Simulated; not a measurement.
# Ta8Al2C6, r2SCAN: a self-consistent calculation at fixed positions

Program: an electronic-structure code (development build), plane waves with its own PAW datasets. The cell is a slab in vacuum. It was generated, and needn't be a real material.

## Input

Lengths are in Å, energies in eV and positions fractional. Keys for the starting density, mixing and convergence are left out.

```yaml
crystal:
  lattice:
    - [3.150199, 0.0, 0.0]
    - [1.400655, -24.663181, 0.0]
    - [0.0, 0.0, 19.39604776]
  atoms:
    - { symbol: Ta, position: [0.968884, 0.061235, 0.51203397] }
    - { symbol: Ta, position: [0.689887, 0.561791, 0.54290338] }
    - { symbol: Ta, position: [0.778772, 0.43965, 0.4592377] }
    - { symbol: Ta, position: [0.557519, 0.94489, 0.49313076] }
    - { symbol: Ta, position: [0.393026, 0.169652, 0.55043062] }
    - { symbol: Ta, position: [0.146116, 0.667406, 0.48825603] }
    - { symbol: Ta, position: [0.348891, 0.347951, 0.52850926] }
    - { symbol: Ta, position: [0.100765, 0.844457, 0.44675298] }
    - { symbol: Al, position: [0.829953, 0.252407, 0.4878691] }
    - { symbol: Al, position: [0.613143, 0.75971, 0.52026728] }
    - { symbol: C, position: [0.440813, 0.112057, 0.47113455] }
    - { symbol: C, position: [0.663922, 0.611495, 0.43823361] }
    - { symbol: C, position: [0.835063, 0.404152, 0.56176639] }
    - { symbol: C, position: [0.058749, 0.899552, 0.54167799] }
    - { symbol: C, position: [0.958753, 0.992857, 0.44287824] }
    - { symbol: C, position: [0.282504, 0.508095, 0.50714505] }
kpoints:
  mp_grid: { grid: [6, 1, 1], shift: [0.0, 0.5, 0.0] }
magnetization:
  spin_polarized: false
scf:
  occupations: { method: fermi_dirac }
  lower_state_search: "off"
hamiltonian:
  pseudopotentials: { kind: paw }
  xc: r2scan
efield:
  axis: 3
  dipole_correction: true
basis:
  ecutwfc: 500
```

## Result

- Free energy: -82117.5594 eV per cell, -5132.3475 eV per atom (its zero depends on the PAW datasets)
- Energy extrapolated to zero smearing: -82117.3551 eV per cell
- Valence electrons: 134
- k-points at the start of the run: 4
- Spin: not polarised

Electrons near each atom are the smooth valence density's integral over a sphere (radii in Å: Ta 1.40, Al 1.40, C 1.06). The spheres may overlap, only waves up to 11 Å⁻¹ are summed, and the values aren't ionic charges.

| Atom | Electrons |
|---|---|
| Ta 1 | 11.14 |
| Ta 2 | 11.06 |
| Ta 3 | 10.89 |
| Ta 4 | 11.38 |
| Ta 5 | 11.01 |
| Ta 6 | 10.91 |
| Ta 7 | 11.02 |
| Ta 8 | 10.86 |
| Al 9 | 1.90 |
| Al 10 | 1.88 |
| C 11 | 3.71 |
| C 12 | 3.39 |
| C 13 | 3.61 |
| C 14 | 3.60 |
| C 15 | 3.65 |
| C 16 | 3.66 |

Long-wave Fourier components of the smooth valence density, as the integral over the cell of the density times exp(-iG·r), in electrons:

| h k l | d, Å | Re | Im |
|---|---|---|---|
| 0 1 0 | 24.663 | -0.12 | 0.17 |
| 0 0 1 | 19.396 | -128 | 0.91 |
| 0 1 1 | 15.246 | 7.65 | -2.58 |
| 0 1 -1 | 15.246 | -7.86 | 2.21 |
| 0 2 0 | 12.332 | 20.8 | 1.12 |
| 0 2 1 | 10.406 | -15.4 | -2.17 |
| 0 2 -1 | 10.406 | -25.0 | 0.51 |
| 0 0 2 | 9.698 | 111 | -1.74 |
| 0 1 2 | 9.025 | -13.2 | 4.53 |
| 0 1 -2 | 9.025 | 14.7 | -4.09 |
| 0 3 0 | 8.221 | 0.55 | 0.31 |
| 0 2 2 | 7.623 | 9.73 | 2.41 |
| 0 2 -2 | 7.623 | 27.1 | -2.35 |
| 0 3 1 | 7.569 | -2.59 | -0.78 |

This state isn't known to be the ground state.
